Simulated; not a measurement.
# O6Sr2ReCe, PBE +U: a self-consistent calculation at fixed positions

Program: an electronic-structure code (development build), plane waves with its own PAW datasets. The cell is a known structure type with other elements put in, at an estimated volume. It was generated, and needn't be a real material.

## Input

Lengths are in Å, energies in eV and positions fractional. Keys for the starting density, mixing and convergence are left out.

```yaml
crystal:
  lattice:
    - [0.0, 4.18181, 4.18181]
    - [4.18181, 0.0, 4.18181]
    - [4.18181, 4.18181, 0.0]
  atoms:
    - { symbol: O, position: [0.75, 0.25, 0.25] }
    - { symbol: O, position: [0.25, 0.75, 0.25] }
    - { symbol: O, position: [0.25, 0.75, 0.75] }
    - { symbol: O, position: [0.75, 0.25, 0.75] }
    - { symbol: O, position: [0.25, 0.25, 0.75] }
    - { symbol: O, position: [0.75, 0.75, 0.25] }
    - { symbol: Sr, position: [0.25, 0.25, 0.25] }
    - { symbol: Sr, position: [0.75, 0.75, 0.75] }
    - { symbol: Re, position: [0.0, 0.0, 0.0], spin: 2.0 }
    - { symbol: Ce, position: [0.5, 0.5, 0.5], spin: 1.0 }
kpoints:
  mp_grid: { grid: [4, 4, 4], shift: [0.0, 0.0, 0.0] }
magnetization:
  spin_polarized: true
scf:
  occupations: { method: fermi_dirac, width: 0.074 }
hamiltonian:
  pseudopotentials: { kind: paw }
  xc: pbe
  hubbard:
    sites: [{ species: Ce, l: f, u_eff: 2.69 }]
    projectors: all-electron-ortho-atomic
basis:
  ecutwfc: 420
```

## Result

- Free energy: -27944.6991 eV per cell, -2794.4699 eV per atom (its zero depends on the PAW datasets)
- Energy extrapolated to zero smearing: -27944.6948 eV per cell
- Valence electrons: 83
- k-points at the start of the run: 8
- Spin: collinear
- Total spin moment of the cell: about 3.0 μB

Electrons near each atom are the smooth valence density's integral over a sphere (radii in Å: O 0.95, Sr 1.40, Re 1.40, Ce 1.40). The spheres may overlap, only waves up to 11 Å⁻¹ are summed, and the values aren't ionic charges. The spin moments are the program's own, from other spheres that don't overlap.

| Atom | Electrons | Spin moment, μB |
|---|---|---|
| O 1 | 5.72 | 0.06 |
| O 2 | 5.72 | 0.06 |
| O 3 | 5.72 | 0.06 |
| O 4 | 5.72 | 0.06 |
| O 5 | 5.72 | 0.06 |
| O 6 | 5.72 | 0.06 |
| Sr 7 | 7.95 | 0.01 |
| Sr 8 | 7.95 | 0.01 |
| Re 9 | 13.69 | 1.45 |
| Ce 10 | 10.15 | 0.08 |

Eigenvalues of the Hubbard occupation matrices (spin up; spin down):

- Ce 10 4f: 0.00 0.06 0.06 0.06 0.11 0.11 0.11; 0.00 0.04 0.04 0.04 0.10 0.10 0.10

Long-wave Fourier components of the smooth valence density, as its integral over the cell times exp(-iG·r), in electrons:

| h k l | d, Å | Re | Im |
|---|---|---|---|
| 0 0 1 | 4.829 | 3.44 | 0.00 |
| 0 1 0 | 4.829 | 3.44 | 0.00 |
| 1 0 0 | 4.829 | 3.44 | 0.00 |
| 1 1 1 | 4.829 | 3.44 | 0.00 |
| 0 1 1 | 4.182 | 15.6 | 0.00 |
| 1 0 1 | 4.182 | 15.6 | 0.00 |
| 1 1 0 | 4.182 | 15.6 | 0.00 |
| 0 1 -1 | 2.957 | 12.5 | 0.00 |
| 1 0 -1 | 2.957 | 12.5 | 0.00 |
| 1 1 2 | 2.957 | 12.5 | 0.00 |
| 1 2 1 | 2.957 | 12.5 | 0.00 |
| 1 -1 0 | 2.957 | 12.5 | 0.00 |
| 2 1 1 | 2.957 | 12.5 | 0.00 |
| 1 1 -1 | 2.522 | 3.43 | 0.00 |

This state isn't known to be the ground state. An open f shell has many self-consistent states, and a run often ends in a higher one.
